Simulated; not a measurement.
# Be5Au, a composed functional: a self-consistent calculation at fixed positions

Program: an electronic-structure code (development build), plane waves with its own PAW datasets. The cell matches entry 1510596 of the Crystallography Open Database, at 0.972 times its volume per atom.

## Input

Lengths are in Å, energies in eV and positions fractional. Keys for the starting density, mixing and convergence are left out.

```yaml
crystal:
  lattice:
    - [0.0, 3.02015942, 3.02015942]
    - [3.02015942, 0.0, 3.02015942]
    - [3.02015942, 3.02015942, 0.0]
  atoms:
    - { symbol: Be, position: [0.625, 0.625, 0.625] }
    - { symbol: Be, position: [0.125, 0.625, 0.625] }
    - { symbol: Be, position: [0.625, 0.625, 0.125] }
    - { symbol: Be, position: [0.625, 0.125, 0.625] }
    - { symbol: Au, position: [0.0, 0.0, 0.0] }
    - { symbol: Be, position: [0.25, 0.25, 0.25] }
kpoints:
  mp_grid: { grid: [5, 5, 5], shift: [0.0, 0.0, 0.0] }
magnetization:
  spin_polarized: false
scf:
  occupations: { method: fermi_dirac, width: 0.0334 }
  lower_state_search: "off"
hamiltonian:
  pseudopotentials: { kind: paw }
  xc: { exchange: { slater: 0.35, b88: 0.65 }, correlation: pbesol }
basis:
  ecutwfc: 420
```

## Result

- Free energy: -13514.5012 eV per cell, -2252.4169 eV per atom (its zero depends on the PAW datasets)
- Energy extrapolated to zero smearing: -13514.4953 eV per cell
- Valence electrons: 29
- k-points at the start of the run: 10
- Spin: not polarised

Electrons near each atom are the smooth valence density's integral over a sphere (radii in Å: Be 1.31, Au 1.40). The spheres may overlap, only waves up to 11 Å⁻¹ are summed, and the values aren't ionic charges.

| Atom | Electrons |
|---|---|
| Be 1 | 2.50 |
| Be 2 | 2.50 |
| Be 3 | 2.50 |
| Be 4 | 2.50 |
| Au 5 | 18.22 |
| Be 6 | 1.93 |

Long-wave Fourier components of the smooth valence density, as its integral over the cell times exp(-iG·r), in electrons:

| h k l | d, Å | Re | Im |
|---|---|---|---|
| 0 1 0 | 3.487 | 11.9 | 0.47 |
| 1 0 0 | 3.487 | 11.9 | 0.47 |
| 1 1 1 | 3.487 | 11.9 | -0.47 |
| 0 0 1 | 3.487 | 11.9 | 0.47 |
| 0 1 1 | 3.020 | 11.2 | 0.00 |
| 1 0 1 | 3.020 | 11.2 | 0.00 |
| 1 1 0 | 3.020 | 11.2 | 0.00 |
| 1 1 2 | 2.136 | 7.95 | 0.00 |
| 1 -1 0 | 2.136 | 7.95 | 0.00 |
| 0 1 -1 | 2.136 | 7.95 | 0.00 |
| 1 0 -1 | 2.136 | 7.95 | 0.00 |
| 1 2 1 | 2.136 | 7.95 | 0.00 |
| 2 1 1 | 2.136 | 7.95 | 0.00 |
| 0 2 1 | 1.821 | 5.79 | -0.10 |

This state isn't known to be the ground state.
